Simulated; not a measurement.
# Hg5Se4, PBE: a self-consistent calculation at fixed positions

Program: an electronic-structure code (development build), plane waves with its own PAW datasets. The cell is a known structure type with other elements put in, then strained and with its atoms displaced. It was generated, and needn't be a real material.

## Input

Lengths are in Å, energies in eV and positions fractional. Keys for the starting density, mixing and convergence are left out.

```yaml
crystal:
  lattice:
    - [0.001339, -0.005086, 3.935576]
    - [5.374927, -5.391032, 1.976623]
    - [5.384621, 5.402065, -1.972941]
  atoms:
    - { symbol: Hg, position: [0.004488, 0.995266, 0.991795] }
    - { symbol: Hg, position: [0.38212, 0.93223, 0.69781] }
    - { symbol: Hg, position: [0.315115, 0.310639, 0.931323] }
    - { symbol: Hg, position: [0.617694, 0.070578, 0.307253] }
    - { symbol: Hg, position: [0.69138, 0.691178, 0.072626] }
    - { symbol: Se, position: [0.275762, 0.785591, 0.334158] }
    - { symbol: Se, position: [0.06049, 0.667481, 0.783419] }
    - { symbol: Se, position: [0.719142, 0.22478, 0.662206] }
    - { symbol: Se, position: [0.955096, 0.341254, 0.225546] }
kpoints:
  mp_grid: { grid: [5, 3, 3], shift: [0.0, 0.5, 0.0] }
magnetization:
  spin_polarized: false
scf:
  occupations: { method: fermi_dirac }
  lower_state_search: "off"
hamiltonian:
  pseudopotentials: { kind: paw }
  xc: pbe
basis:
  ecutwfc: 420
```

## Result

- Free energy: -90941.6191 eV per cell, -10104.6243 eV per atom (its zero depends on the PAW datasets)
- Energy extrapolated to zero smearing: -90941.5357 eV per cell
- Valence electrons: 164
- k-points at the start of the run: 23
- Spin: not polarised

Electrons near each atom are the smooth valence density's integral over a sphere (radii in Å: Hg 1.40, Se 1.40). The spheres may overlap, only waves up to 11 Å⁻¹ are summed, and the values aren't ionic charges.

| Atom | Electrons |
|---|---|
| Hg 1 | 18.56 |
| Hg 2 | 18.49 |
| Hg 3 | 18.47 |
| Hg 4 | 18.47 |
| Hg 5 | 18.48 |
| Se 6 | 14.80 |
| Se 7 | 14.80 |
| Se 8 | 14.78 |
| Se 9 | 14.78 |

Long-wave Fourier components of the smooth valence density, as its integral over the cell times exp(-iG·r), in electrons:

| h k l | d, Å | Re | Im |
|---|---|---|---|
| 0 0 1 | 7.626 | 29.2 | 0.40 |
| 0 1 0 | 7.610 | 28.4 | 0.56 |
| 0 1 -1 | 5.394 | -10.1 | 0.65 |
| 0 1 1 | 5.380 | -9.81 | 2.94 |
| 0 0 2 | 3.813 | -24.3 | 2.81 |
| 0 2 0 | 3.805 | -22.1 | 2.90 |
| 1 1 -1 | 3.700 | 1.19 | -1.72 |
| 1 1 0 | 3.697 | 0.06 | 0.67 |
| 1 0 -1 | 3.695 | 1.12 | -0.98 |
| 1 0 0 | 3.694 | 0.93 | -1.40 |
| 0 1 -2 | 3.413 | -2.50 | -2.59 |
| 0 2 -1 | 3.409 | -1.43 | 0.40 |
| 0 1 2 | 3.405 | -3.12 | 1.76 |
| 0 2 1 | 3.401 | -1.23 | 0.47 |

This state isn't known to be the ground state.
